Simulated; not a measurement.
# N8BW2Rb, a composed functional: a self-consistent calculation at fixed positions

Program: an electronic-structure code (development build), plane waves with its own PAW datasets. The cell is a known structure type with other elements put in, at an estimated volume. It was generated, and needn't be a real material.

## Input

Lengths are in Å, energies in eV and positions fractional. Keys for the starting density, mixing and convergence are left out.

```yaml
crystal:
  lattice:
    - [5.689992, 0.0, 0.0]
    - [-2.844996, 4.927679, 0.0]
    - [0.0, 0.0, 7.402836]
  atoms:
    - { symbol: "N", position: [0.3333, 0.6667, 0.5] }
    - { symbol: "N", position: [0.6667, 0.3333, 0.5] }
    - { symbol: B, position: [0.0, 0.0, 0.0] }
    - { symbol: W, position: [0.3333, 0.6667, 0.244] }
    - { symbol: W, position: [0.6667, 0.3333, 0.756] }
    - { symbol: "N", position: [0.16, 0.84, 0.19] }
    - { symbol: "N", position: [0.16, 0.32, 0.19] }
    - { symbol: "N", position: [0.68, 0.84, 0.19] }
    - { symbol: "N", position: [0.84, 0.16, 0.81] }
    - { symbol: "N", position: [0.32, 0.16, 0.81] }
    - { symbol: "N", position: [0.84, 0.68, 0.81] }
    - { symbol: Rb, position: [0.0, 0.0, 0.5] }
kpoints:
  mp_grid: { grid: [4, 4, 3], shift: [0.0, 0.0, 0.0] }
magnetization:
  spin_polarized: false
scf:
  occupations: { method: gaussian, width: 0.0165 }
  lower_state_search: "off"
hamiltonian:
  pseudopotentials: { kind: paw }
  xc: { exchange: r2scan, correlation: pbe }
basis:
  ecutwfc: 500
```

## Result

- Free energy: -27282.9465 eV per cell, -2273.5789 eV per atom (its zero depends on the PAW datasets)
- Energy extrapolated to zero smearing: -27282.9457 eV per cell
- Valence electrons: 80
- k-points at the start of the run: 17
- Spin: not polarised

Electrons near each atom are the smooth valence density's integral over a sphere (radii in Å: N 1.02, B 1.15, W 1.40, Rb 1.40). The spheres may overlap, only waves up to 11 Å⁻¹ are summed, and the values aren't ionic charges.

| Atom | Electrons |
|---|---|
| N 1 | 4.54 |
| N 2 | 4.54 |
| B 3 | 1.92 |
| W 4 | 14.25 |
| W 5 | 14.25 |
| N 6 | 4.84 |
| N 7 | 4.84 |
| N 8 | 4.84 |
| N 9 | 4.84 |
| N 10 | 4.84 |
| N 11 | 4.84 |
| Rb 12 | 7.55 |

Long-wave Fourier components of the smooth valence density, as its integral over the cell times exp(-iG·r), in electrons:

| h k l | d, Å | Re | Im |
|---|---|---|---|
| 0 0 1 | 7.403 | -3.31 | 0.00 |
| 1 0 0 | 4.928 | -0.79 | 0.00 |
| 0 1 0 | 4.928 | -0.79 | 0.00 |
| 1 -1 0 | 4.928 | -0.80 | 0.00 |
| 1 0 1 | 4.102 | -20.8 | 0.00 |
| 1 0 -1 | 4.102 | 23.8 | 0.00 |
| 0 1 1 | 4.102 | 23.8 | 0.00 |
| 0 1 -1 | 4.102 | -20.8 | 0.00 |
| 1 -1 1 | 4.102 | 23.8 | 0.00 |
| 1 -1 -1 | 4.102 | -20.8 | 0.00 |
| 0 0 2 | 3.701 | -20.4 | 0.00 |
| 0 1 2 | 2.959 | 10.4 | 0.00 |
| 0 1 -2 | 2.959 | 1.35 | 0.00 |
| 1 0 2 | 2.959 | 1.35 | 0.00 |

This state isn't known to be the ground state.
